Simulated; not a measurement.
# Tl2Sr2, a composed functional: a self-consistent calculation at fixed positions

Program: an electronic-structure code (development build), plane waves with its own PAW datasets. The cell is a known structure type with other elements put in, then strained and with its atoms displaced. It was generated, and needn't be a real material.

## Input

Lengths are in Å, energies in eV and positions fractional. Keys for the starting density, mixing and convergence are left out.

```yaml
crystal:
  lattice:
    - [-0.152718, 4.141594, 4.096691]
    - [3.832349, -0.037273, 3.981246]
    - [3.857823, 4.051624, -0.062747]
  atoms:
    - { symbol: Tl, position: [0.529925, 0.539637, 0.539178] }
    - { symbol: Tl, position: [0.729087, 0.74073, 0.75711] }
    - { symbol: Sr, position: [0.995016, 0.952778, 0.042389] }
    - { symbol: Sr, position: [0.241907, 0.199103, 0.35629] }
kpoints:
  mp_grid: { grid: [4, 4, 4], shift: [0.5, 0.5, 0.0] }
magnetization:
  spin_polarized: false
scf:
  occupations: { method: fermi_dirac }
  lower_state_search: "off"
hamiltonian:
  pseudopotentials: { kind: paw }
  xc:
    exchange: { pbe: { weight: 1.0, kappa: 0.641, mu: 0.2574 } }
    correlation: pbesol
basis:
  ecutwfc: 420
```

## Result

- Free energy: -30164.3266 eV per cell, -7541.0817 eV per atom (its zero depends on the PAW datasets)
- Energy extrapolated to zero smearing: -30164.2764 eV per cell
- Valence electrons: 46
- k-points at the start of the run: 32
- Spin: not polarised

Electrons near each atom are the smooth valence density's integral over a sphere (radii in Å: Tl 1.40, Sr 1.40). The spheres may overlap, only waves up to 11 Å⁻¹ are summed, and the values aren't ionic charges.

| Atom | Electrons |
|---|---|
| Tl 1 | 11.38 |
| Tl 2 | 11.36 |
| Sr 3 | 8.08 |
| Sr 4 | 8.09 |

Long-wave Fourier components of the smooth valence density, as its integral over the cell times exp(-iG·r), in electrons:

| h k l | d, Å | Re | Im |
|---|---|---|---|
| 1 0 0 | 4.796 | -3.84 | 5.07 |
| 0 0 1 | 4.657 | -6.79 | 5.15 |
| 0 1 0 | 4.615 | -1.49 | 7.80 |
| 1 1 1 | 4.555 | 2.44 | 3.32 |
| 1 0 1 | 4.114 | 0.20 | -2.42 |
| 1 1 0 | 4.067 | -0.61 | -5.75 |
| 0 1 1 | 3.917 | -0.70 | -2.05 |
| 2 1 1 | 2.909 | 19.4 | -3.95 |
| 1 0 -1 | 2.886 | 20.4 | 5.68 |
| 1 -1 0 | 2.882 | 21.5 | -1.41 |
| 0 1 -1 | 2.875 | 19.1 | 6.56 |
| 1 1 2 | 2.793 | 16.6 | -8.80 |
| 1 2 1 | 2.761 | 17.9 | -2.19 |
| 2 0 1 | 2.508 | 2.25 | 0.15 |

This state isn't known to be the ground state.
